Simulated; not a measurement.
# Ir3Ni5, PBE: a self-consistent calculation at fixed positions

Program: an electronic-structure code (development build), plane waves with its own PAW datasets. The cell is a known structure type with other elements put in, then strained and with its atoms displaced. It was generated, and needn't be a real material.

## Input

Lengths are in Å, energies in eV and positions fractional. Keys for the starting density, mixing and convergence are left out.

```yaml
crystal:
  lattice:
    - [3.634646, 3.233287, -0.02368]
    - [3.586657, -3.179514, -0.059212]
    - [0.041501, -0.019934, -3.681738]
  atoms:
    - { symbol: Ir, position: [0.275817, 0.260822, 0.474474] }
    - { symbol: Ir, position: [0.715902, 0.747969, 0.510228] }
    - { symbol: Ir, position: [0.009148, 0.990192, 0.985104] }
    - { symbol: Ni, position: [0.248801, 0.769393, 0.483732] }
    - { symbol: Ni, position: [0.7262, 0.225013, 0.525151] }
    - { symbol: Ni, position: [0.493793, 0.508728, 0.993303] }
    - { symbol: Ni, position: [0.495612, 0.972626, 0.017196] }
    - { symbol: Ni, position: [0.032974, 0.497445, 0.036519] }
kpoints:
  mp_grid: { grid: [4, 4, 5], shift: [0.5, 0.0, 0.0] }
magnetization:
  spin_polarized: false
scf:
  occupations: { method: fermi_dirac }
  lower_state_search: "off"
hamiltonian:
  pseudopotentials: { kind: paw }
  xc: pbe
basis:
  ecutwfc: 420
```

## Result

- Free energy: -65000.2690 eV per cell, -8125.0336 eV per atom (its zero depends on the PAW datasets)
- Energy extrapolated to zero smearing: -65000.0956 eV per cell
- Valence electrons: 141
- k-points at the start of the run: 40
- Spin: not polarised

Electrons near each atom are the smooth valence density's integral over a sphere (radii in Å: Ir 1.40, Ni 1.38). The spheres may overlap, only waves up to 11 Å⁻¹ are summed, and the values aren't ionic charges.

| Atom | Electrons |
|---|---|
| Ir 1 | 16.70 |
| Ir 2 | 16.61 |
| Ir 3 | 16.54 |
| Ni 4 | 18.94 |
| Ni 5 | 18.75 |
| Ni 6 | 18.50 |
| Ni 7 | 18.95 |
| Ni 8 | 18.61 |

Long-wave Fourier components of the smooth valence density, as its integral over the cell times exp(-iG·r), in electrons:

| h k l | d, Å | Re | Im |
|---|---|---|---|
| 1 0 0 | 4.830 | -10.1 | -5.44 |
| 0 1 0 | 4.758 | 0.69 | 4.29 |
| 0 0 1 | 3.681 | 2.97 | -3.55 |
| 1 1 0 | 3.610 | 3.49 | 2.49 |
| 1 -1 0 | 3.206 | -10.2 | 4.62 |
| 0 1 1 | 2.945 | -5.27 | 5.38 |
| 1 0 1 | 2.937 | -5.07 | -5.34 |
| 1 0 -1 | 2.918 | 7.31 | -2.51 |
| 0 1 -1 | 2.879 | -8.09 | 0.89 |
| 1 1 1 | 2.607 | -11.2 | 4.25 |
| 1 1 -1 | 2.548 | -11.4 | -9.43 |
| 1 -1 -1 | 2.431 | 4.52 | 1.41 |
| 2 0 0 | 2.415 | 4.83 | -8.63 |
| 1 -1 1 | 2.404 | 5.43 | 8.92 |

This state isn't known to be the ground state.
